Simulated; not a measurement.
# Fe2Cl2O2, r2SCAN0: a self-consistent calculation at fixed positions

Program: an electronic-structure code (development build), plane waves with its own PAW datasets. The cell is a known structure type with other elements put in, at an estimated volume. It was generated, and needn't be a real material.

## Input

Lengths are in Å, energies in eV and positions fractional. Keys for the starting density, mixing and convergence are left out.

```yaml
crystal:
  lattice:
    - [3.752356, 0.0, 0.0]
    - [0.0, 3.275867, 0.0]
    - [0.0, 0.0, 7.852153]
  atoms:
    - { symbol: Fe, position: [0.0, 0.5, 0.1148], spin: 4.0 }
    - { symbol: Fe, position: [0.5, 0.0, 0.8852], spin: 4.0 }
    - { symbol: Cl, position: [0.0, 0.0, 0.3279] }
    - { symbol: Cl, position: [0.5, 0.5, 0.6721] }
    - { symbol: O, position: [0.0, 0.0, 0.9542] }
    - { symbol: O, position: [0.5, 0.5, 0.0458] }
kpoints:
  mp_grid: { grid: [5, 6, 3], shift: [0, 0, 0] }
magnetization:
  spin_polarized: true
scf:
  occupations: { method: fermi_dirac }
hamiltonian:
  pseudopotentials: { kind: paw }
  xc: r2scan0
basis:
  ecutwfc: 500
```

## Result

- Free energy: -12275.3963 eV per cell, -2045.8994 eV per atom (its zero depends on the PAW datasets)
- Energy extrapolated to zero smearing: -12275.3963 eV per cell
- Valence electrons: 58
- k-points at the start of the run: 24
- Spin: collinear
- Total spin moment of the cell: about 10.0 μB

Electrons near each atom are the smooth valence density's integral over a sphere (radii in Å: Fe 1.40, Cl 1.28, O 0.95). The spheres may overlap, only waves up to 11 Å⁻¹ are summed, and the values aren't ionic charges. The spin moments are the program's own, from other spheres that don't overlap.

| Atom | Electrons | Spin moment, μB |
|---|---|---|
| Fe 1 | 15.63 | 4.04 |
| Fe 2 | 15.63 | 4.04 |
| Cl 3 | 6.30 | 0.18 |
| Cl 4 | 6.30 | 0.18 |
| O 5 | 5.84 | 0.40 |
| O 6 | 5.84 | 0.40 |

Long-wave Fourier components of the smooth valence density, as its integral over the cell times exp(-iG·r), in electrons:

| h k l | d, Å | Re | Im |
|---|---|---|---|
| 0 0 1 | 7.852 | 27.5 | 0.00 |
| 0 0 2 | 3.926 | 6.55 | 0.00 |
| 1 0 1 | 3.386 | 0.00 | -20.0 |
| 1 0 -1 | 3.386 | 0.00 | 20.0 |
| 0 1 1 | 3.023 | 0.00 | 10.9 |
| 0 1 -1 | 3.023 | 0.00 | -10.9 |
| 1 0 2 | 2.713 | 0.00 | -11.3 |
| 1 0 -2 | 2.713 | 0.00 | 11.3 |
| 0 0 3 | 2.617 | -0.52 | 0.00 |
| 0 1 2 | 2.515 | 0.00 | 28.4 |
| 0 1 -2 | 2.515 | 0.00 | -28.4 |
| 1 1 0 | 2.468 | -6.88 | 0.00 |
| 1 -1 0 | 2.468 | -6.88 | 0.00 |
| 1 1 1 | 2.354 | -9.18 | 0.00 |

This state isn't known to be the ground state. A hybrid can settle in a wrong state on a partly filled d or f shell, so these values are doubtful.
